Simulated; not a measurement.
# NbAg2SnSi, a composed functional: a self-consistent calculation at fixed positions

Program: an electronic-structure code (development build), plane waves with its own PAW datasets. The cell is a crystal's, with a point defect. It was generated, and needn't be a real material.

## Input

Lengths are in Å, energies in eV and positions fractional. Keys for the starting density, mixing and convergence are left out.

```yaml
crystal:
  lattice:
    - [0.012408, 4.409439, -0.005871]
    - [4.388609, 0.012408, -0.008487]
    - [2.210522, 2.217851, -5.194695]
  atoms:
    - { symbol: Nb, position: [0.975524, 0.023311, 0.998913] }
    - { symbol: Ag, position: [0.737731, 0.271872, 0.537474] }
    - { symbol: Ag, position: [0.272393, 0.768581, 0.463943] }
    - { symbol: Sn, position: [0.313456, 0.378558, 0.231444] }
    - { symbol: Si, position: [0.609239, 0.660241, 0.706266] }
kpoints:
  mp_grid: { grid: [5, 5, 4], shift: [0.0, 0.5, 0.5] }
magnetization:
  spin_polarized: false
scf:
  occupations: { method: fermi_dirac }
  lower_state_search: "off"
hamiltonian:
  pseudopotentials: { kind: paw }
  xc: { exchange: r2scan, correlation: pbe }
basis:
  ecutwfc: 500
```

## Result

- Free energy: -26443.2940 eV per cell, -5288.6588 eV per atom (its zero depends on the PAW datasets)
- Energy extrapolated to zero smearing: -26443.2258 eV per cell
- Valence electrons: 69
- k-points at the start of the run: 50
- Spin: not polarised

Electrons near each atom are the smooth valence density's integral over a sphere (radii in Å: Nb 1.40, Ag 1.40, Sn 1.40, Si 1.40). The spheres may overlap, only waves up to 11 Å⁻¹ are summed, and the values aren't ionic charges.

| Atom | Electrons |
|---|---|
| Nb 1 | 10.88 |
| Ag 2 | 18.43 |
| Ag 3 | 18.39 |
| Sn 4 | 12.51 |
| Si 5 | 3.55 |

Long-wave Fourier components of the smooth valence density, as its integral over the cell times exp(-iG·r), in electrons:

| h k l | d, Å | Re | Im |
|---|---|---|---|
| 0 0 1 | 5.188 | -21.1 | -8.54 |
| 1 0 1 | 4.062 | -5.50 | 2.50 |
| 1 0 0 | 4.054 | -0.05 | -6.60 |
| 0 1 1 | 4.047 | 6.66 | 2.76 |
| 0 1 0 | 4.036 | 0.00 | -6.52 |
| 1 1 1 | 3.119 | -9.80 | 8.38 |
| 1 -1 0 | 3.102 | -10.2 | 3.33 |
| 1 0 2 | 2.725 | 15.9 | 7.87 |
| 0 1 2 | 2.721 | 0.01 | 6.56 |
| 1 0 -1 | 2.718 | 20.7 | -2.58 |
| 0 1 -1 | 2.711 | 5.94 | -5.98 |
| 1 1 2 | 2.679 | 30.9 | -8.97 |
| 1 1 0 | 2.668 | 25.7 | 2.49 |
| 1 -1 -1 | 2.663 | 24.9 | 10.1 |

This state isn't known to be the ground state.
